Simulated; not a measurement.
# S8CuFeCr4, r2SCAN: a self-consistent calculation at fixed positions

Program: an electronic-structure code (development build), plane waves with its own PAW datasets. The cell is disordered. It was generated, and needn't be a real material.

## Input

Lengths are in Å, energies in eV and positions fractional. Keys for the starting density, mixing and convergence are left out.

```yaml
crystal:
  lattice:
    - [6.488216, -0.066722, -1.611371]
    - [1.157848, 6.253838, 0.75039]
    - [0.988615, -0.928383, 5.69118]
  atoms:
    - { symbol: S, position: [0.511116, 0.665608, 0.967712] }
    - { symbol: S, position: [0.813481, 0.355854, 0.103119] }
    - { symbol: S, position: [0.210256, 0.91705, 0.873455] }
    - { symbol: S, position: [0.657926, 0.99125, 0.957262] }
    - { symbol: S, position: [0.190087, 0.29257, 0.956552] }
    - { symbol: S, position: [0.798609, 0.453124, 0.506233] }
    - { symbol: S, position: [0.576404, 0.183357, 0.299591] }
    - { symbol: S, position: [0.765532, 0.753002, 0.263454] }
    - { symbol: Cu, position: [0.196157, 0.629746, 0.511538] }
    - { symbol: Fe, position: [0.504001, 0.878093, 0.563355] }
    - { symbol: Cr, position: [0.874826, 0.047969, 0.610879] }
    - { symbol: Cr, position: [0.503354, 0.322685, 0.715429] }
    - { symbol: Cr, position: [0.193754, 0.199296, 0.39483] }
    - { symbol: Cr, position: [0.929357, 0.661023, 0.868331] }
kpoints:
  mp_grid: { grid: [3, 3, 3], shift: [0.5, 0.0, 0.5] }
magnetization:
  spin_polarized: false
scf:
  occupations: { method: fermi_dirac }
  lower_state_search: "off"
hamiltonian:
  pseudopotentials: { kind: paw }
  xc: r2scan
basis:
  ecutwfc: 500
```

## Result

- Free energy: -31878.5300 eV per cell, -2277.0379 eV per atom (its zero depends on the PAW datasets)
- Energy extrapolated to zero smearing: -31878.1870 eV per cell
- Valence electrons: 139
- k-points at the start of the run: 14
- Spin: not polarised

Electrons near each atom are the smooth valence density's integral over a sphere (radii in Å: S 1.32, Cu 1.40, Fe 1.40, Cr 1.40). The spheres may overlap, only waves up to 11 Å⁻¹ are summed, and the values aren't ionic charges.

| Atom | Electrons |
|---|---|
| S 1 | 5.25 |
| S 2 | 5.26 |
| S 3 | 5.20 |
| S 4 | 5.40 |
| S 5 | 5.19 |
| S 6 | 5.31 |
| S 7 | 5.33 |
| S 8 | 5.33 |
| Cu 9 | 18.12 |
| Fe 10 | 15.25 |
| Cr 11 | 12.97 |
| Cr 12 | 12.98 |
| Cr 13 | 12.81 |
| Cr 14 | 12.93 |

Long-wave Fourier components of the smooth valence density, as the integral over the cell of the density times exp(-iG·r), in electrons:

| h k l | d, Å | Re | Im |
|---|---|---|---|
| 1 0 0 | 6.607 | -1.92 | -2.02 |
| 0 1 0 | 6.343 | 1.84 | 4.06 |
| 0 0 1 | 5.837 | -30.0 | 23.3 |
| 1 1 0 | 4.926 | -9.68 | 13.5 |
| 1 0 -1 | 4.530 | 8.02 | 19.9 |
| 0 1 -1 | 4.297 | 1.40 | -1.20 |
| 0 1 1 | 4.293 | -15.5 | 0.69 |
| 1 -1 0 | 4.291 | -7.40 | 3.40 |
| 1 0 1 | 4.234 | 0.36 | 12.3 |
| 1 1 -1 | 3.864 | 7.76 | -14.6 |
| 1 1 1 | 3.672 | -21.1 | 3.22 |
| 1 -1 -1 | 3.532 | 5.70 | -15.6 |
| 1 -1 1 | 3.388 | 15.4 | -22.0 |
| 2 0 0 | 3.303 | -0.01 | -3.77 |

This state isn't known to be the ground state. Spin polarisation was switched off, and a magnetic state may lie much lower.
